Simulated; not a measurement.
# Bi4Cl4S4, a composed functional: a self-consistent calculation at fixed positions

Program: an electronic-structure code (development build), plane waves with its own PAW datasets. The cell is strained, with displaced atoms. It was generated, and needn't be a real material.

## Input

Lengths are in Å, energies in eV and positions fractional. Keys for the starting density, mixing and convergence are left out.

```yaml
crystal:
  lattice:
    - [7.87034, -0.00248, 0.027478]
    - [-0.003178, 9.836713, 0.102876]
    - [0.014274, 0.041693, 4.01353]
  atoms:
    - { symbol: Bi, position: [0.139392, 0.141043, 0.252898] }
    - { symbol: Bi, position: [0.856864, 0.862189, 0.746626] }
    - { symbol: Bi, position: [0.643366, 0.353952, 0.264303] }
    - { symbol: Bi, position: [0.36492, 0.640101, 0.723345] }
    - { symbol: Cl, position: [0.507531, 0.796285, 0.261102] }
    - { symbol: Cl, position: [0.493543, 0.210268, 0.760137] }
    - { symbol: Cl, position: [0.993744, 0.70082, 0.253085] }
    - { symbol: Cl, position: [0.010627, 0.285803, 0.740963] }
    - { symbol: S, position: [0.766362, 0.051014, 0.270303] }
    - { symbol: S, position: [0.230802, 0.960435, 0.771903] }
    - { symbol: S, position: [0.26282, 0.461033, 0.245693] }
    - { symbol: S, position: [0.727698, 0.545359, 0.769478] }
kpoints:
  mp_grid: { grid: [3, 2, 5], shift: [0.5, 0.5, 0.5] }
magnetization:
  spin_polarized: false
scf:
  occupations: { method: fermi_dirac }
  lower_state_search: "off"
hamiltonian:
  pseudopotentials: { kind: paw }
  xc: { exchange: slater, correlation: vwn5 }
basis:
  ecutwfc: 420
```

## Result

- Free energy: -56008.0010 eV per cell, -4667.3334 eV per atom (its zero depends on the PAW datasets)
- Energy extrapolated to zero smearing: -56008.0003 eV per cell
- Valence electrons: 112
- k-points at the start of the run: 15
- Spin: not polarised

Electrons near each atom are the smooth valence density's integral over a sphere (radii in Å: Bi 1.40, Cl 1.28, S 1.32). The spheres may overlap, only waves up to 11 Å⁻¹ are summed, and the values aren't ionic charges.

| Atom | Electrons |
|---|---|
| Bi 1 | 12.62 |
| Bi 2 | 12.56 |
| Bi 3 | 12.57 |
| Bi 4 | 12.59 |
| Cl 5 | 6.17 |
| Cl 6 | 6.17 |
| Cl 7 | 6.15 |
| Cl 8 | 6.20 |
| S 9 | 5.11 |
| S 10 | 5.12 |
| S 11 | 5.11 |
| S 12 | 5.10 |

Long-wave Fourier components of the smooth valence density, as its integral over the cell times exp(-iG·r), in electrons:

| h k l | d, Å | Re | Im |
|---|---|---|---|
| 0 1 0 | 9.835 | 0.47 | -0.87 |
| 1 0 0 | 7.870 | -0.25 | 0.46 |
| 1 -1 0 | 6.147 | 16.5 | 0.97 |
| 1 1 0 | 6.143 | 14.9 | -0.34 |
| 0 2 0 | 4.918 | -12.5 | -1.37 |
| 1 -2 0 | 4.172 | 23.2 | -0.13 |
| 1 2 0 | 4.169 | -22.0 | -1.29 |
| 0 0 1 | 4.013 | -2.75 | -0.14 |
| 2 0 0 | 3.935 | -3.36 | -0.81 |
| 0 1 1 | 3.743 | -14.8 | -0.35 |
| 0 1 -1 | 3.689 | 16.4 | -0.84 |
| 2 -1 0 | 3.655 | 27.4 | -0.57 |
| 2 1 0 | 3.653 | -28.1 | 0.44 |
| 1 0 1 | 3.585 | 1.47 | -0.73 |

This state isn't known to be the ground state.
